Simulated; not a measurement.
# Sb4K2, a composed functional: a self-consistent calculation at fixed positions

Program: an electronic-structure code (development build), plane waves with its own PAW datasets. The cell is a known structure type with other elements put in, then strained and with its atoms displaced. It was generated, and needn't be a real material.

## Input

Lengths are in Å, energies in eV and positions fractional. Keys for the starting density, mixing and convergence are left out.

```yaml
crystal:
  lattice:
    - [4.442625, -0.033535, 0.003317]
    - [-0.033535, 4.406124, -0.034158]
    - [0.006794, -0.06996, 9.057846]
  atoms:
    - { symbol: Sb, position: [0.006844, 0.490466, 0.325591] }
    - { symbol: Sb, position: [0.506438, 0.995462, 0.66801] }
    - { symbol: Sb, position: [0.002526, 0.012078, 0.002076] }
    - { symbol: Sb, position: [0.502065, 0.507109, 0.996467] }
    - { symbol: K, position: [0.980753, 0.525077, 0.726106] }
    - { symbol: K, position: [0.495536, 0.022362, 0.2747] }
kpoints:
  mp_grid: { grid: [4, 4, 2], shift: [0.0, 0.5, 0.5] }
magnetization:
  spin_polarized: false
scf:
  occupations: { method: cold, width: 0.0693 }
  lower_state_search: "off"
hamiltonian:
  pseudopotentials: { kind: paw }
  xc: { exchange: { slater: 0.6, rpw86: 0.4 }, correlation: pbe }
basis:
  ecutwfc: 420
```

## Result

- Free energy: -28536.2147 eV per cell, -4756.0358 eV per atom (its zero depends on the PAW datasets)
- Energy extrapolated to zero smearing: -28536.2126 eV per cell
- Valence electrons: 78
- k-points at the start of the run: 16
- Spin: not polarised

Electrons near each atom are the smooth valence density's integral over a sphere (radii in Å: Sb 1.40, K 1.40). The spheres may overlap, only waves up to 11 Å⁻¹ are summed, and the values aren't ionic charges.

| Atom | Electrons |
|---|---|
| Sb 1 | 12.95 |
| Sb 2 | 12.95 |
| Sb 3 | 12.99 |
| Sb 4 | 12.99 |
| K 5 | 8.00 |
| K 6 | 8.00 |

Long-wave Fourier components of the smooth valence density, as its integral over the cell times exp(-iG·r), in electrons:

| h k l | d, Å | Re | Im |
|---|---|---|---|
| 0 0 1 | 9.057 | 12.1 | -0.13 |
| 0 0 2 | 4.529 | -2.49 | -0.24 |
| 1 0 0 | 4.442 | -0.05 | 0.55 |
| 0 1 0 | 4.405 | 0.02 | -0.60 |
| 1 0 1 | 3.990 | -1.29 | -7.22 |
| 1 0 -1 | 3.986 | 2.13 | 6.99 |
| 0 1 -1 | 3.986 | 2.24 | -6.62 |
| 0 1 1 | 3.938 | -3.10 | 6.19 |
| 0 1 -2 | 3.182 | -0.51 | 12.7 |
| 1 0 2 | 3.173 | 0.27 | 11.1 |
| 1 0 -2 | 3.169 | -1.46 | -12.0 |
| 1 -1 0 | 3.152 | -10.0 | 0.13 |
| 0 1 2 | 3.134 | 1.70 | -13.0 |
| 1 1 0 | 3.105 | -10.2 | -0.65 |

This state isn't known to be the ground state.
